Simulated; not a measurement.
# F6NaVCs2, PBE: a self-consistent calculation at fixed positions

Program: an electronic-structure code (development build), plane waves with its own PAW datasets. The cell is a known structure type with other elements put in, then strained and with its atoms displaced. It was generated, and needn't be a real material.

## Input

Lengths are in Å, energies in eV and positions fractional. Keys for the starting density, mixing and convergence are left out.

```yaml
crystal:
  lattice:
    - [-0.0742, 4.397157, 4.40974]
    - [4.305407, -0.021292, 4.356832]
    - [4.384238, 4.423079, -0.100122]
  atoms:
    - { symbol: F, position: [0.784061, 0.232794, 0.189432] }
    - { symbol: F, position: [0.205663, 0.771196, 0.235245] }
    - { symbol: F, position: [0.234378, 0.783098, 0.758276] }
    - { symbol: F, position: [0.80599, 0.209882, 0.786446] }
    - { symbol: F, position: [0.221795, 0.226591, 0.78335] }
    - { symbol: F, position: [0.780006, 0.760001, 0.207913] }
    - { symbol: Na, position: [0.543812, 0.433852, 0.517537] }
    - { symbol: V, position: [0.951306, 0.016286, 0.030758] }
    - { symbol: Cs, position: [0.285309, 0.211705, 0.246699] }
    - { symbol: Cs, position: [0.737073, 0.696498, 0.792091] }
kpoints:
  mp_grid: { grid: [4, 4, 4], shift: [0.5, 0.5, 0.0] }
magnetization:
  spin_polarized: false
scf:
  occupations: { method: fermi_dirac }
  lower_state_search: "off"
hamiltonian:
  pseudopotentials: { kind: paw }
  xc: pbe
basis:
  ecutwfc: 420
```

## Result

- Free energy: -20599.8009 eV per cell, -2059.9801 eV per atom (its zero depends on the PAW datasets)
- Energy extrapolated to zero smearing: -20599.6171 eV per cell
- Valence electrons: 82
- k-points at the start of the run: 32
- Spin: not polarised

Electrons near each atom are the smooth valence density's integral over a sphere (radii in Å: F 0.96, Na 1.40, V 1.40, Cs 1.40). The spheres may overlap, only waves up to 11 Å⁻¹ are summed, and the values aren't ionic charges.

| Atom | Electrons |
|---|---|
| F 1 | 6.86 |
| F 2 | 6.69 |
| F 3 | 6.67 |
| F 4 | 6.79 |
| F 5 | 6.69 |
| F 6 | 6.72 |
| Na 7 | 8.22 |
| V 8 | 13.84 |
| Cs 9 | 6.71 |
| Cs 10 | 6.73 |

Long-wave Fourier components of the smooth valence density, as its integral over the cell times exp(-iG·r), in electrons:

| h k l | d, Å | Re | Im |
|---|---|---|---|
| 0 0 1 | 5.173 | 12.4 | -0.84 |
| 1 0 0 | 5.133 | 9.37 | 4.85 |
| 0 1 0 | 5.051 | 8.85 | -4.05 |
| 1 1 1 | 5.019 | 10.7 | 0.00 |
| 1 1 0 | 4.431 | 20.3 | -0.64 |
| 1 0 1 | 4.421 | 20.8 | 3.12 |
| 0 1 1 | 4.380 | 20.1 | -2.99 |
| 1 0 -1 | 3.171 | 11.0 | 6.36 |
| 0 1 -1 | 3.146 | 10.1 | 2.84 |
| 2 1 1 | 3.113 | 11.8 | 1.25 |
| 1 1 2 | 3.113 | 12.4 | -2.33 |
| 1 -1 0 | 3.110 | 9.66 | -2.70 |
| 1 2 1 | 3.062 | 9.91 | 3.37 |
| 1 1 -1 | 2.703 | -3.30 | 0.27 |

This state isn't known to be the ground state.
